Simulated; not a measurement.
# Se8Rb4Ta2Cr2, PBE +U: a self-consistent calculation at fixed positions

Program: an electronic-structure code (development build), plane waves with its own PAW datasets. The cell is a known structure type with other elements put in, at an estimated volume. It was generated, and needn't be a real material.

## Input

Lengths are in Å, energies in eV and positions fractional. Keys for the starting density, mixing and convergence are left out.

```yaml
crystal:
  lattice:
    - [-5.751577, 0.0, 0.0]
    - [2.875789, 0.0, 12.261643]
    - [2.875789, 6.925369, 0.0]
  atoms:
    - { symbol: Se, position: [0.53964, 0.36198, 0.44972] }
    - { symbol: Se, position: [0.82234, 0.36198, 0.05028] }
    - { symbol: Se, position: [0.22794, 0.13802, 0.05028] }
    - { symbol: Se, position: [0.91008, 0.13802, 0.44972] }
    - { symbol: Se, position: [0.46036, 0.63802, 0.55028] }
    - { symbol: Se, position: [0.17766, 0.63802, 0.94972] }
    - { symbol: Se, position: [0.77206, 0.86198, 0.94972] }
    - { symbol: Se, position: [0.08992, 0.86198, 0.55028] }
    - { symbol: Rb, position: [0.44624, 0.89248, 0.25] }
    - { symbol: Rb, position: [0.80376, 0.60752, 0.25] }
    - { symbol: Rb, position: [0.55376, 0.10752, 0.75] }
    - { symbol: Rb, position: [0.19624, 0.39248, 0.75] }
    - { symbol: Ta, position: [0.625, 0.25, 0.25] }
    - { symbol: Ta, position: [0.375, 0.75, 0.75] }
    - { symbol: Cr, position: [0.125, 0.25, 0.25], spin: 3.0 }
    - { symbol: Cr, position: [0.875, 0.75, 0.75], spin: -3.0 }
kpoints:
  mp_grid: { grid: [4, 2, 3], shift: [0.0, 0.0, 0.5] }
magnetization:
  spin_polarized: true
scf:
  occupations: { method: fermi_dirac }
hamiltonian:
  pseudopotentials: { kind: paw }
  xc: pbe
  hubbard:
    sites: [{ species: Cr, l: d, u_eff: 2.9 }]
    projectors: all-electron-ortho-atomic
basis:
  ecutwfc: 420
```

## Result

- Free energy: -83452.9952 eV per cell, -5215.8122 eV per atom (its zero depends on the PAW datasets)
- Energy extrapolated to zero smearing: -83452.9881 eV per cell
- Valence electrons: 218
- k-points at the start of the run: 14
- Spin: collinear

Electrons near each atom are the smooth valence density's integral over a sphere (radii in Å: Se 1.40, Rb 1.40, Ta 1.40, Cr 1.40). The spheres may overlap, only waves up to 11 Å⁻¹ are summed, and the values aren't ionic charges. The spin moments are the program's own, from other spheres that don't overlap.

| Atom | Electrons | Spin moment, μB |
|---|---|---|
| Se 1 | 15.20 | -0.01 |
| Se 2 | 15.20 | -0.01 |
| Se 3 | 15.20 | -0.01 |
| Se 4 | 15.20 | -0.01 |
| Se 5 | 15.20 | 0.01 |
| Se 6 | 15.20 | 0.01 |
| Se 7 | 15.20 | 0.01 |
| Se 8 | 15.20 | 0.01 |
| Rb 9 | 7.45 | 0.00 |
| Rb 10 | 7.45 | 0.00 |
| Rb 11 | 7.45 | 0.00 |
| Rb 12 | 7.45 | 0.00 |
| Ta 13 | 11.48 | 0.22 |
| Ta 14 | 11.48 | -0.22 |
| Cr 15 | 13.43 | 3.63 |
| Cr 16 | 13.43 | -3.63 |

Long-wave Fourier components of the smooth valence density, as its integral over the cell times exp(-iG·r), in electrons:

| h k l | d, Å | Re | Im |
|---|---|---|---|
| 0 2 0 | 6.131 | -59.2 | 0.00 |
| 0 1 1 | 6.030 | -55.9 | 0.00 |
| 0 1 -1 | 6.030 | 55.9 | 0.00 |
| 1 -1 -1 | 5.191 | -7.35 | 0.00 |
| 1 0 0 | 5.191 | 7.35 | 0.00 |
| 1 0 -1 | 5.191 | 7.35 | 0.00 |
| 1 -1 0 | 5.191 | 7.35 | 0.00 |
| 1 -2 -1 | 4.454 | 20.3 | 0.00 |
| 1 1 0 | 4.454 | 20.3 | 0.00 |
| 1 1 -1 | 4.454 | -20.3 | 0.00 |
| 1 -2 0 | 4.454 | 20.3 | 0.00 |
| 1 -3 -1 | 3.603 | 32.5 | 0.00 |
| 1 2 0 | 3.603 | -32.5 | 0.00 |
| 1 2 -1 | 3.603 | -32.5 | 0.00 |

This state isn't known to be the ground state.
